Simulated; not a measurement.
# CdPd, PBE: a self-consistent calculation at fixed positions

Program: an electronic-structure code (development build), plane waves with its own PAW datasets. The cell matches entry 1524979 of the Crystallography Open Database, at 1.042 times its volume per atom.

## Input

Lengths are in Å, energies in eV and positions fractional. Keys for the starting density, mixing and convergence are left out.

```yaml
crystal:
  lattice:
    - [3.069417, 0.0, 0.0]
    - [0.0, 3.069417, 0.0]
    - [0.0, 0.0, 3.681151]
  atoms:
    - { symbol: Cd, position: [0.0, 0.0, 0.0] }
    - { symbol: Pd, position: [0.5, 0.5, 0.5] }
kpoints:
  mp_grid: { grid: [6, 6, 5], shift: [0.5, 0.5, 0.5] }
magnetization:
  spin_polarized: false
scf:
  occupations: { method: fermi_dirac }
  lower_state_search: "off"
hamiltonian:
  pseudopotentials: { kind: paw }
  xc: pbe
basis:
  ecutwfc: 420
```

## Result

- Free energy: -15228.1564 eV per cell, -7614.0782 eV per atom (its zero depends on the PAW datasets)
- Energy extrapolated to zero smearing: -15228.1452 eV per cell
- Valence electrons: 38
- k-points at the start of the run: 18
- Spin: not polarised

Electrons near each atom are the smooth valence density's integral over a sphere (radii in Å: Cd 1.40, Pd 1.40). The spheres may overlap, only waves up to 11 Å⁻¹ are summed, and the values aren't ionic charges.

| Atom | Electrons |
|---|---|
| Cd 1 | 18.86 |
| Pd 2 | 17.24 |

Long-wave Fourier components of the smooth valence density, as its integral over the cell times exp(-iG·r), in electrons:

| h k l | d, Å | Re | Im |
|---|---|---|---|
| 0 0 1 | 3.681 | 1.74 | 0.00 |
| 0 1 0 | 3.069 | 1.79 | 0.00 |
| 1 0 0 | 3.069 | 1.79 | 0.00 |
| 0 1 1 | 2.357 | 20.2 | 0.00 |
| 0 1 -1 | 2.357 | 20.2 | 0.00 |
| 1 0 1 | 2.357 | 20.2 | 0.00 |
| 1 0 -1 | 2.357 | 20.2 | 0.00 |
| 1 1 0 | 2.170 | 18.5 | 0.00 |
| 1 -1 0 | 2.170 | 18.5 | 0.00 |
| 1 1 1 | 1.870 | 1.80 | 0.00 |
| 1 1 -1 | 1.870 | 1.80 | 0.00 |
| 1 -1 1 | 1.870 | 1.80 | 0.00 |
| 1 -1 -1 | 1.870 | 1.80 | 0.00 |
| 0 0 2 | 1.841 | 14.8 | 0.00 |

This state isn't known to be the ground state.
